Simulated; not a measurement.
# F6MgPt, PBE +U: a self-consistent calculation at fixed positions

Program: an electronic-structure code (development build), plane waves with its own PAW datasets. The cell is a known structure type with other elements put in, then strained and with its atoms displaced. It was generated, and needn't be a real material.

## Input

Lengths are in Å, energies in eV and positions fractional. Keys for the starting density, mixing and convergence are left out.

```yaml
crystal:
  lattice:
    - [2.548656, 4.466661, 0.261817]
    - [-2.403309, 4.382745, 0.149455]
    - [0.052932, -2.735558, 4.705]
  atoms:
    - { symbol: F, position: [0.243833, 0.625862, 0.77232] }
    - { symbol: F, position: [0.901923, 0.242427, 0.774289] }
    - { symbol: F, position: [0.625183, 0.894563, 0.768977] }
    - { symbol: F, position: [0.757484, 0.372432, 0.23189] }
    - { symbol: F, position: [0.092442, 0.751192, 0.224209] }
    - { symbol: F, position: [0.369446, 0.096727, 0.222636] }
    - { symbol: Mg, position: [0.486637, 0.501931, 0.492563] }
    - { symbol: Pt, position: [0.991998, 0.002539, 0.996647] }
kpoints:
  mp_grid: { grid: [4, 5, 4], shift: [0.0, 0.5, 0.0] }
magnetization:
  spin_polarized: false
scf:
  occupations: { method: fermi_dirac }
  lower_state_search: "off"
hamiltonian:
  pseudopotentials: { kind: paw }
  xc: pbe
  hubbard:
    projectors: all-electron-ortho-atomic
    sites: [{ species: Pt, l: d, u_eff: 4.36 }]
basis:
  ecutwfc: 420
```

## Result

- Free energy: -19294.4836 eV per cell, -2411.8105 eV per atom (its zero depends on the PAW datasets)
- Energy extrapolated to zero smearing: -19294.4836 eV per cell
- Valence electrons: 70
- k-points at the start of the run: 42
- Spin: not polarised

Electrons near each atom are the smooth valence density's integral over a sphere (radii in Å: F 0.96, Mg 1.40, Pt 1.40). The spheres may overlap, only waves up to 11 Å⁻¹ are summed, and the values aren't ionic charges.

| Atom | Electrons |
|---|---|
| F 1 | 6.80 |
| F 2 | 6.81 |
| F 3 | 6.68 |
| F 4 | 6.81 |
| F 5 | 6.78 |
| F 6 | 6.67 |
| Mg 7 | 9.10 |
| Pt 8 | 18.00 |

Eigenvalues of the Hubbard occupation matrices (for one spin):

- Pt 8 5d: 0.42 0.43 0.99 0.99 0.99

Long-wave Fourier components of the smooth valence density, as its integral over the cell times exp(-iG·r), in electrons:

| h k l | d, Å | Re | Im |
|---|---|---|---|
| 0 0 1 | 4.824 | 11.5 | -0.06 |
| 1 0 0 | 4.282 | 7.65 | 0.03 |
| 1 1 -1 | 4.117 | 6.82 | -0.16 |
| 0 1 0 | 4.095 | 6.88 | 0.14 |
| 1 1 0 | 3.925 | 23.8 | 0.75 |
| 0 1 -1 | 3.659 | 23.7 | -0.93 |
| 1 0 -1 | 3.615 | 23.3 | 0.57 |
| 1 0 1 | 2.905 | 14.4 | 0.98 |
| 0 1 1 | 2.768 | 13.7 | 0.35 |
| 1 1 -2 | 2.682 | 13.1 | -0.68 |
| 2 1 -1 | 2.562 | 0.98 | 0.90 |
| 1 1 1 | 2.526 | 1.86 | -0.06 |
| 1 2 -1 | 2.494 | 1.32 | -0.60 |
| 1 -1 0 | 2.473 | 1.48 | 1.30 |

This state isn't known to be the ground state.
